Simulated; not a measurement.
# BiZnCs2Cl6, PBE: a self-consistent calculation at fixed positions

Program: an electronic-structure code (development build), plane waves with its own PAW datasets. The cell is a known structure type with other elements put in, at an estimated volume. It was generated, and needn't be a real material.

## Input

Lengths are in Å, energies in eV and positions fractional. Keys for the starting density, mixing and convergence are left out.

```yaml
crystal:
  lattice:
    - [0.0, 5.365039, 5.365039]
    - [5.365039, 0.0, 5.365039]
    - [5.365039, 5.365039, 0.0]
  atoms:
    - { symbol: Bi, position: [0.0, 0.0, 0.0] }
    - { symbol: Zn, position: [0.5, 0.5, 0.5] }
    - { symbol: Cs, position: [0.75, 0.75, 0.75] }
    - { symbol: Cs, position: [0.25, 0.25, 0.25] }
    - { symbol: Cl, position: [0.7522, 0.7522, 0.2478] }
    - { symbol: Cl, position: [0.2478, 0.2478, 0.7522] }
    - { symbol: Cl, position: [0.2478, 0.7522, 0.7522] }
    - { symbol: Cl, position: [0.7522, 0.2478, 0.2478] }
    - { symbol: Cl, position: [0.7522, 0.2478, 0.7522] }
    - { symbol: Cl, position: [0.2478, 0.7522, 0.2478] }
kpoints:
  mp_grid: { grid: [3, 3, 3], shift: [0.0, 0.0, 0.0] }
magnetization:
  spin_polarized: false
scf:
  occupations: { method: fermi_dirac }
  lower_state_search: "off"
hamiltonian:
  pseudopotentials: { kind: paw }
  xc: pbe
basis:
  ecutwfc: 420
```

## Result

- Free energy: -33547.3308 eV per cell, -3354.7331 eV per atom (its zero depends on the PAW datasets)
- Energy extrapolated to zero smearing: -33547.2946 eV per cell
- Valence electrons: 87
- k-points at the start of the run: 4
- Spin: not polarised

Electrons near each atom are the smooth valence density's integral over a sphere (radii in Å: Bi 1.40, Zn 1.40, Cs 1.40, Cl 1.28). The spheres may overlap, only waves up to 11 Å⁻¹ are summed, and the values aren't ionic charges.

| Atom | Electrons |
|---|---|
| Bi 1 | 12.69 |
| Zn 2 | 10.84 |
| Cs 3 | 6.69 |
| Cs 4 | 6.69 |
| Cl 5 | 6.21 |
| Cl 6 | 6.21 |
| Cl 7 | 6.21 |
| Cl 8 | 6.21 |
| Cl 9 | 6.21 |
| Cl 10 | 6.21 |

Long-wave Fourier components of the smooth valence density, as its integral over the cell times exp(-iG·r), in electrons:

| h k l | d, Å | Re | Im |
|---|---|---|---|
| 0 0 1 | 6.195 | 2.13 | 0.00 |
| 0 1 0 | 6.195 | 2.13 | 0.00 |
| 1 0 0 | 6.195 | 2.13 | 0.00 |
| 1 1 1 | 6.195 | 2.13 | 0.00 |
| 0 1 1 | 5.365 | 21.4 | 0.00 |
| 1 0 1 | 5.365 | 21.4 | 0.00 |
| 1 1 0 | 5.365 | 21.4 | 0.00 |
| 0 1 -1 | 3.794 | 18.4 | 0.00 |
| 1 0 -1 | 3.794 | 18.4 | 0.00 |
| 1 1 2 | 3.794 | 18.4 | 0.00 |
| 1 2 1 | 3.794 | 18.4 | 0.00 |
| 1 -1 0 | 3.794 | 18.4 | 0.00 |
| 2 1 1 | 3.794 | 18.4 | 0.00 |
| 0 1 2 | 3.235 | -0.39 | 0.00 |

This state isn't known to be the ground state.
